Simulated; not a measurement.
# O8S2Cd2, revPBE: a self-consistent calculation at fixed positions

Program: an electronic-structure code (development build), plane waves with its own PAW datasets. The cell is a slab in vacuum. It was generated, and needn't be a real material.

## Input

Lengths are in Å, energies in eV and positions fractional. Keys for the starting density, mixing and convergence are left out.

```yaml
crystal:
  lattice:
    - [4.609892, 0.0, 0.0]
    - [0.024045, 4.652054, 0.0]
    - [0.0, 0.0, 19.348497]
  atoms:
    - { symbol: O, position: [0.361688, 0.668754, 0.251612] }
    - { symbol: O, position: [0.636467, 0.155875, 0.084594] }
    - { symbol: S, position: [0.677048, 0.722688, 0.252125] }
    - { symbol: S, position: [0.330947, 0.217785, 0.083719] }
    - { symbol: O, position: [0.698539, 0.030936, 0.251804] }
    - { symbol: O, position: [0.292735, 0.534296, 0.083691] }
    - { symbol: Cd, position: [0.125729, 0.241972, 0.250208] }
    - { symbol: Cd, position: [0.858866, 0.744389, 0.084186] }
    - { symbol: O, position: [0.801354, 0.589057, 0.313183] }
    - { symbol: O, position: [0.802885, 0.59023, 0.190418] }
    - { symbol: O, position: [0.193172, 0.104485, 0.144022] }
    - { symbol: O, position: [0.205527, 0.093695, 0.024598] }
kpoints:
  mp_grid: { grid: [4, 4, 1], shift: [0.5, 0.0, 0.0] }
magnetization:
  spin_polarized: false
scf:
  occupations: { method: fermi_dirac }
  lower_state_search: "off"
hamiltonian:
  pseudopotentials: { kind: paw }
  xc: revpbe
basis:
  ecutwfc: 420
```

## Result

- Free energy: -22873.8468 eV per cell, -1906.1539 eV per atom (its zero depends on the PAW datasets)
- Energy extrapolated to zero smearing: -22873.8468 eV per cell
- Valence electrons: 100
- k-points at the start of the run: 8
- Spin: not polarised

Electrons near each atom are the smooth valence density's integral over a sphere (radii in Å: O 0.95, S 1.32, Cd 1.40). The spheres may overlap, only waves up to 11 Å⁻¹ are summed, and the values aren't ionic charges.

| Atom | Electrons |
|---|---|
| O 1 | 5.96 |
| O 2 | 6.04 |
| S 3 | 10.66 |
| S 4 | 11.06 |
| O 5 | 6.02 |
| O 6 | 5.96 |
| Cd 7 | 18.54 |
| Cd 8 | 18.55 |
| O 9 | 5.96 |
| O 10 | 6.01 |
| O 11 | 6.07 |
| O 12 | 6.04 |

Long-wave Fourier components of the smooth valence density, as its integral over the cell times exp(-iG·r), in electrons:

| h k l | d, Å | Re | Im |
|---|---|---|---|
| 0 0 1 | 19.349 | 41.6 | -73.1 |
| 0 0 2 | 9.674 | -22.5 | -38.2 |
| 0 0 3 | 6.449 | 0.16 | -0.34 |
| 0 0 4 | 4.837 | 15.0 | -28.3 |
| 0 1 0 | 4.652 | 0.38 | -0.14 |
| 1 0 0 | 4.610 | 15.1 | 0.92 |
| 0 1 1 | 4.523 | 3.52 | 5.53 |
| 0 1 -1 | 4.523 | 7.33 | 0.20 |
| 1 0 1 | 4.484 | 7.37 | -12.7 |
| 1 0 -1 | 4.484 | 4.09 | 9.94 |
| 0 1 2 | 4.192 | 9.60 | 3.48 |
| 0 1 -2 | 4.192 | 2.04 | 11.0 |
| 1 0 2 | 4.162 | -3.82 | -5.10 |
| 1 0 -2 | 4.162 | -4.84 | 5.67 |

This state isn't known to be the ground state.
